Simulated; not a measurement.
# Rb2S6Pt, r2SCAN: a self-consistent calculation at fixed positions

Program: an electronic-structure code (development build), plane waves with its own PAW datasets. The cell is a known structure type with other elements put in, then strained and with its atoms displaced. It was generated, and needn't be a real material.

## Input

Lengths are in Å, energies in eV and positions fractional. Keys for the starting density, mixing and convergence are left out.

```yaml
crystal:
  lattice:
    - [-0.032597, 4.890678, 4.8876]
    - [4.853165, -0.012157, 4.86716]
    - [4.887131, 4.904204, -0.046122]
  atoms:
    - { symbol: Rb, position: [0.240154, 0.247483, 0.253718] }
    - { symbol: Rb, position: [0.754036, 0.729155, 0.73807] }
    - { symbol: S, position: [0.234027, 0.234977, 0.766514] }
    - { symbol: S, position: [0.753026, 0.762936, 0.229059] }
    - { symbol: S, position: [0.766224, 0.230328, 0.223225] }
    - { symbol: S, position: [0.236333, 0.764066, 0.762764] }
    - { symbol: S, position: [0.254794, 0.774954, 0.20702] }
    - { symbol: S, position: [0.787232, 0.235091, 0.746657] }
    - { symbol: Pt, position: [0.964058, 0.014442, 0.017513] }
kpoints:
  mp_grid: { grid: [3, 3, 3], shift: [0.5, 0.5, 0.5] }
magnetization:
  spin_polarized: false
scf:
  occupations: { method: fermi_dirac }
  lower_state_search: "off"
hamiltonian:
  pseudopotentials: { kind: paw }
  xc: r2scan
basis:
  ecutwfc: 500
```

## Result

- Free energy: -24527.4032 eV per cell, -2725.2670 eV per atom (its zero depends on the PAW datasets)
- Energy extrapolated to zero smearing: -24527.1867 eV per cell
- Valence electrons: 72
- k-points at the start of the run: 14
- Spin: not polarised

Electrons near each atom are the smooth valence density's integral over a sphere (radii in Å: Rb 1.40, S 1.32, Pt 1.40). The spheres may overlap, only waves up to 11 Å⁻¹ are summed, and the values aren't ionic charges.

| Atom | Electrons |
|---|---|
| Rb 1 | 7.48 |
| Rb 2 | 7.48 |
| S 3 | 5.06 |
| S 4 | 5.18 |
| S 5 | 5.47 |
| S 6 | 5.02 |
| S 7 | 5.07 |
| S 8 | 5.23 |
| Pt 9 | 17.61 |

Long-wave Fourier components of the smooth valence density, as its integral over the cell times exp(-iG·r), in electrons:

| h k l | d, Å | Re | Im |
|---|---|---|---|
| 0 0 1 | 5.690 | 18.0 | -1.45 |
| 1 0 0 | 5.670 | 17.9 | 3.32 |
| 0 1 0 | 5.638 | 17.4 | -1.42 |
| 1 1 1 | 5.619 | 18.6 | 0.59 |
| 1 0 1 | 4.904 | 10.5 | 1.78 |
| 1 1 0 | 4.900 | 10.2 | -0.99 |
| 0 1 1 | 4.886 | 10.4 | -3.49 |
| 1 0 -1 | 3.484 | 14.7 | 2.38 |
| 0 1 -1 | 3.475 | 15.8 | 1.69 |
| 1 1 2 | 3.462 | 15.6 | -0.58 |
| 1 -1 0 | 3.461 | 15.0 | 4.27 |
| 2 1 1 | 3.457 | 15.1 | 4.91 |
| 1 2 1 | 3.437 | 15.2 | -0.14 |
| 1 1 -1 | 2.970 | 10.5 | 2.33 |

This state isn't known to be the ground state.
